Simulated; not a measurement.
# O6Sr2IrTe, r2SCAN: a self-consistent calculation at fixed positions

Program: an electronic-structure code (development build), plane waves with its own PAW datasets. The cell is a known structure type with other elements put in, at an estimated volume. It was generated, and needn't be a real material.

## Input

Lengths are in Å, energies in eV and positions fractional. Keys for the starting density, mixing and convergence are left out.

```yaml
crystal:
  lattice:
    - [0.0, 5.53107, 0.0]
    - [5.53107, 0.0, 0.0]
    - [2.765535, 2.765535, -4.311358]
  atoms:
    - { symbol: O, position: [0.206, 0.297, 0.0] }
    - { symbol: O, position: [0.297, 0.794, 0.0] }
    - { symbol: O, position: [0.794, 0.703, 0.0] }
    - { symbol: O, position: [0.703, 0.206, 0.0] }
    - { symbol: O, position: [0.28, 0.28, 0.44] }
    - { symbol: O, position: [0.72, 0.72, 0.56] }
    - { symbol: Sr, position: [0.75, 0.25, 0.5] }
    - { symbol: Sr, position: [0.25, 0.75, 0.5] }
    - { symbol: Ir, position: [0.0, 0.0, 0.0], spin: 1.0 }
    - { symbol: Te, position: [0.5, 0.5, 0.0] }
kpoints:
  mp_grid: { grid: [4, 4, 4], shift: [0.0, 0.0, 0.5] }
magnetization:
  spin_polarized: true
scf:
  occupations: { method: fermi_dirac }
hamiltonian:
  pseudopotentials: { kind: paw }
  xc: r2scan
basis:
  ecutwfc: 500
```

## Result

- Free energy: -29467.1892 eV per cell, -2946.7189 eV per atom (its zero depends on the PAW datasets)
- Energy extrapolated to zero smearing: -29467.1679 eV per cell
- Valence electrons: 89
- k-points at the start of the run: 32 (the crystal's symmetry wasn't imposed)
- Spin: collinear
- Total spin moment of the cell: about 0.9 μB

Electrons near each atom are the smooth valence density's integral over a sphere (radii in Å: O 0.95, Sr 1.40, Ir 1.40, Te 1.40). The spheres may overlap, only waves up to 11 Å⁻¹ are summed, and the values aren't ionic charges. The spin moments are the program's own, from other spheres that don't overlap.

| Atom | Electrons | Spin moment, μB |
|---|---|---|
| O 1 | 5.80 | 0.03 |
| O 2 | 5.81 | 0.03 |
| O 3 | 5.80 | 0.03 |
| O 4 | 5.81 | 0.03 |
| O 5 | 5.76 | 0.01 |
| O 6 | 5.76 | 0.01 |
| Sr 7 | 8.00 | 0.00 |
| Sr 8 | 8.00 | 0.00 |
| Ir 9 | 16.25 | 0.44 |
| Te 10 | 15.18 | 0.01 |

Long-wave Fourier components of the smooth valence density, as its integral over the cell times exp(-iG·r), in electrons:

| h k l | d, Å | Re | Im |
|---|---|---|---|
| 0 1 0 | 4.656 | -1.02 | 0.00 |
| 0 1 1 | 4.656 | -1.02 | 0.00 |
| 1 0 0 | 4.656 | -1.02 | 0.00 |
| 1 0 1 | 4.656 | -1.02 | 0.00 |
| 0 0 1 | 4.311 | 22.8 | 0.00 |
| 1 1 1 | 3.911 | 19.8 | 0.00 |
| 1 -1 0 | 3.911 | 19.8 | 0.00 |
| 1 1 0 | 2.897 | 17.6 | 0.00 |
| 1 1 2 | 2.897 | 17.6 | 0.00 |
| 1 -1 1 | 2.897 | 17.6 | 0.00 |
| 1 -1 -1 | 2.897 | 17.6 | 0.00 |
| 0 2 1 | 2.765 | 20.3 | 0.00 |
| 2 0 1 | 2.765 | 20.3 | 0.00 |
| 0 1 2 | 2.550 | 4.51 | 0.00 |

This state isn't known to be the ground state.
